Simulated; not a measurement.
# Cu8Se4, a composed functional: a self-consistent calculation at fixed positions

Program: an electronic-structure code (development build), plane waves with its own PAW datasets. The cell is a known structure type with other elements put in, at an estimated volume. It was generated, and needn't be a real material.

## Input

Lengths are in Å, energies in eV and positions fractional. Keys for the starting density, mixing and convergence are left out.

```yaml
crystal:
  lattice:
    - [3.971573, 0.0, 0.0]
    - [0.0, 6.447238, 0.0]
    - [-1.267418, 0.0, 7.436599]
  atoms:
    - { symbol: Cu, position: [0.744, 0.0269, 0.32764] }
    - { symbol: Cu, position: [0.756, 0.5269, 0.17236] }
    - { symbol: Cu, position: [0.256, 0.9731, 0.67236] }
    - { symbol: Cu, position: [0.244, 0.4731, 0.82764] }
    - { symbol: Cu, position: [0.2532, 0.3406, 0.4402] }
    - { symbol: Cu, position: [0.2468, 0.8406, 0.0598] }
    - { symbol: Cu, position: [0.7468, 0.6594, 0.5598] }
    - { symbol: Cu, position: [0.7532, 0.1594, 0.9402] }
    - { symbol: Se, position: [0.3261, 0.2526, 0.1313] }
    - { symbol: Se, position: [0.1739, 0.7526, 0.3687] }
    - { symbol: Se, position: [0.6739, 0.7474, 0.8687] }
    - { symbol: Se, position: [0.8261, 0.2474, 0.6313] }
kpoints:
  mp_grid: { grid: [5, 3, 3], shift: [0.0, 0.0, 0.0] }
magnetization:
  spin_polarized: false
scf:
  occupations: { method: fermi_dirac }
  lower_state_search: "off"
hamiltonian:
  pseudopotentials: { kind: paw }
  xc: { exchange: r2scan, correlation: pbe }
basis:
  ecutwfc: 500
```

## Result

- Free energy: -74955.4272 eV per cell, -6246.2856 eV per atom (its zero depends on the PAW datasets)
- Energy extrapolated to zero smearing: -74955.4221 eV per cell
- Valence electrons: 216
- k-points at the start of the run: 16
- Spin: not polarised

Electrons near each atom are the smooth valence density's integral over a sphere (radii in Å: Cu 1.40, Se 1.40). The spheres may overlap, only waves up to 11 Å⁻¹ are summed, and the values aren't ionic charges.

| Atom | Electrons |
|---|---|
| Cu 1 | 18.35 |
| Cu 2 | 18.35 |
| Cu 3 | 18.35 |
| Cu 4 | 18.35 |
| Cu 5 | 18.45 |
| Cu 6 | 18.45 |
| Cu 7 | 18.45 |
| Cu 8 | 18.45 |
| Se 9 | 15.27 |
| Se 10 | 15.27 |
| Se 11 | 15.27 |
| Se 12 | 15.27 |

Long-wave Fourier components of the smooth valence density, as its integral over the cell times exp(-iG·r), in electrons:

| h k l | d, Å | Re | Im |
|---|---|---|---|
| 0 1 1 | 4.871 | 2.07 | 0.00 |
| 0 1 -1 | 4.871 | 2.07 | 0.00 |
| 1 0 -1 | 3.732 | -13.7 | 0.00 |
| 0 0 2 | 3.718 | 6.83 | 0.00 |
| 1 1 0 | 3.346 | -1.25 | 0.00 |
| 1 -1 0 | 3.346 | -1.25 | 0.00 |
| 1 0 1 | 3.247 | -10.8 | 0.00 |
| 1 1 -1 | 3.230 | -1.16 | 0.00 |
| 1 -1 -1 | 3.230 | 1.16 | 0.00 |
| 0 2 0 | 3.224 | -14.0 | 0.00 |
| 0 1 2 | 3.221 | -2.38 | 0.00 |
| 0 1 -2 | 3.221 | 2.38 | 0.00 |
| 0 2 1 | 2.958 | 3.39 | 0.00 |
| 0 2 -1 | 2.958 | -3.39 | 0.00 |

This state isn't known to be the ground state.
